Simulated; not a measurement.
# BaEr2NiO4, PBE: a self-consistent calculation at fixed positions

Program: an electronic-structure code (development build), plane waves with its own PAW datasets. The cell is a crystal's, with a point defect. It was generated, and needn't be a real material.

## Input

Lengths are in Å, energies in eV and positions fractional. Keys for the starting density, mixing and convergence are left out.

```yaml
crystal:
  lattice:
    - [0.09375, 5.821908, 0.034802]
    - [3.758521, 0.06127, 0.074006]
    - [1.814736, 2.907352, -5.643627]
  atoms:
    - { symbol: Ba, position: [0.475202, 0.993996, 0.006657] }
    - { symbol: Er, position: [0.186372, 0.222138, 0.604315] }
    - { symbol: Er, position: [0.803486, 0.807244, 0.409484] }
    - { symbol: Ni, position: [0.012048, 0.486327, 0.997225] }
    - { symbol: O, position: [0.411883, 0.638452, 0.686674] }
    - { symbol: O, position: [0.910743, 0.664016, 0.696226] }
    - { symbol: O, position: [0.612652, 0.337978, 0.288497] }
    - { symbol: O, position: [0.00307, 0.967505, 0.995855] }
kpoints:
  mp_grid: { grid: [4, 5, 3], shift: [0.0, 0.0, 0.5] }
magnetization:
  spin_polarized: false
scf:
  occupations: { method: gaussian, width: 0.0102 }
  lower_state_search: "off"
hamiltonian:
  pseudopotentials: { kind: paw }
  xc: pbe
total_charge: 1
basis:
  ecutwfc: 420
```

## Result

- Free energy: -38250.2792 eV per cell, -4781.2849 eV per atom (its zero depends on the PAW datasets)
- Energy extrapolated to zero smearing: -38250.2779 eV per cell
- Valence electrons: 95
- k-points at the start of the run: 31
- Spin: not polarised

Electrons near each atom are the smooth valence density's integral over a sphere (radii in Å: Ba 1.40, Er 1.40, Ni 1.38, O 0.95). The spheres may overlap, only waves up to 11 Å⁻¹ are summed, and the values aren't ionic charges.

| Atom | Electrons |
|---|---|
| Ba 1 | 7.32 |
| Er 2 | 20.02 |
| Er 3 | 20.09 |
| Ni 4 | 17.92 |
| O 5 | 5.58 |
| O 6 | 5.61 |
| O 7 | 5.54 |
| O 8 | 5.71 |

Long-wave Fourier components of the smooth valence density, as its integral over the cell times exp(-iG·r), in electrons:

| h k l | d, Å | Re | Im |
|---|---|---|---|
| 0 0 1 | 5.694 | -7.46 | 6.58 |
| 1 0 0 | 5.205 | 24.1 | 1.77 |
| 1 0 1 | 5.159 | 28.8 | 1.68 |
| 0 1 0 | 3.608 | -5.05 | 3.03 |
| 0 1 1 | 3.526 | -3.37 | -6.60 |
| 1 1 1 | 3.202 | 16.3 | -7.79 |
| 1 0 -1 | 3.196 | -12.1 | -8.29 |
| 1 0 2 | 3.164 | -6.83 | -3.85 |
| 1 -1 0 | 3.110 | 16.8 | -0.18 |
| 2 0 1 | 2.910 | 35.6 | 0.63 |
| 0 0 2 | 2.847 | 19.8 | -4.39 |
| 1 1 0 | 2.839 | -30.1 | 3.39 |
| 1 -1 1 | 2.760 | -39.5 | 1.08 |
| 1 1 2 | 2.745 | -38.0 | 3.17 |

This state isn't known to be the ground state.
